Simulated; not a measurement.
# Sc2S2F2, PBE: a self-consistent calculation at fixed positions

Program: an electronic-structure code (development build), plane waves with its own PAW datasets. The cell is a known structure type with other elements put in, at an estimated volume. It was generated, and needn't be a real material.

## Input

Lengths are in Å, energies in eV and positions fractional. Keys for the starting density, mixing and convergence are left out.

```yaml
crystal:
  lattice:
    - [2.737076, 2.787499, 0.0]
    - [2.737076, -2.787499, 0.0]
    - [1.583542, 0.0, -6.440711]
  atoms:
    - { symbol: Sc, position: [0.30035, 0.30035, 0.78892], spin: 0.1667 }
    - { symbol: Sc, position: [0.69965, 0.69965, 0.21108], spin: 0.1667 }
    - { symbol: S, position: [0.86221, 0.86221, 0.61727], spin: 0.1667 }
    - { symbol: S, position: [0.13779, 0.13779, 0.38273], spin: 0.1667 }
    - { symbol: F, position: [0.2581, 0.7419, 0.0], spin: 0.1667 }
    - { symbol: F, position: [0.7419, 0.2581, 0.0], spin: 0.1667 }
kpoints:
  mp_grid: { grid: [5, 5, 3], shift: [0.0, 0.0, 0.5] }
magnetization:
  spin_polarized: true
scf:
  occupations: { method: fermi_dirac, width: 0.0613 }
hamiltonian:
  pseudopotentials: { kind: paw }
  xc: pbe
basis:
  ecutwfc: 420
total_charge: 1.0
```

## Result

- Free energy: -7708.1388 eV per cell, -1284.6898 eV per atom (its zero depends on the PAW datasets)
- Energy extrapolated to zero smearing: -7708.1113 eV per cell
- Valence electrons: 47
- k-points at the start of the run: 24
- Spin: collinear
- Total spin moment of the cell: about 0.9 μB

Electrons near each atom are the smooth valence density's integral over a sphere (radii in Å: Sc 1.40, S 1.32, F 0.96). The spheres may overlap, only waves up to 11 Å⁻¹ are summed, and the values aren't ionic charges. The spin moments are the program's own, from other spheres that don't overlap.

| Atom | Electrons | Spin moment, μB |
|---|---|---|
| Sc 1 | 9.13 | 0.29 |
| Sc 2 | 9.13 | 0.29 |
| S 3 | 5.59 | 0.00 |
| S 4 | 5.59 | 0.00 |
| F 5 | 6.67 | 0.00 |
| F 6 | 6.67 | 0.00 |

Long-wave Fourier components of the smooth valence density, as its integral over the cell times exp(-iG·r), in electrons:

| h k l | d, Å | Re | Im |
|---|---|---|---|
| 0 0 1 | 6.441 | 10.4 | 0.00 |
| 0 1 0 | 3.847 | -0.53 | 0.00 |
| 1 0 0 | 3.847 | -0.53 | 0.00 |
| 0 1 1 | 3.587 | 4.83 | 0.00 |
| 1 0 1 | 3.587 | 4.83 | 0.00 |
| 0 0 2 | 3.220 | 0.17 | 0.00 |
| 0 1 -1 | 3.077 | -13.0 | 0.00 |
| 1 0 -1 | 3.077 | -13.0 | 0.00 |
| 1 -1 0 | 2.788 | 5.63 | 0.00 |
| 0 1 2 | 2.711 | 11.1 | 0.00 |
| 1 0 2 | 2.711 | 11.1 | 0.00 |
| 1 1 1 | 2.694 | -0.77 | 0.00 |
| 1 1 0 | 2.658 | 0.46 | 0.00 |
| 1 -1 1 | 2.558 | -9.95 | 0.00 |

This state isn't known to be the ground state.
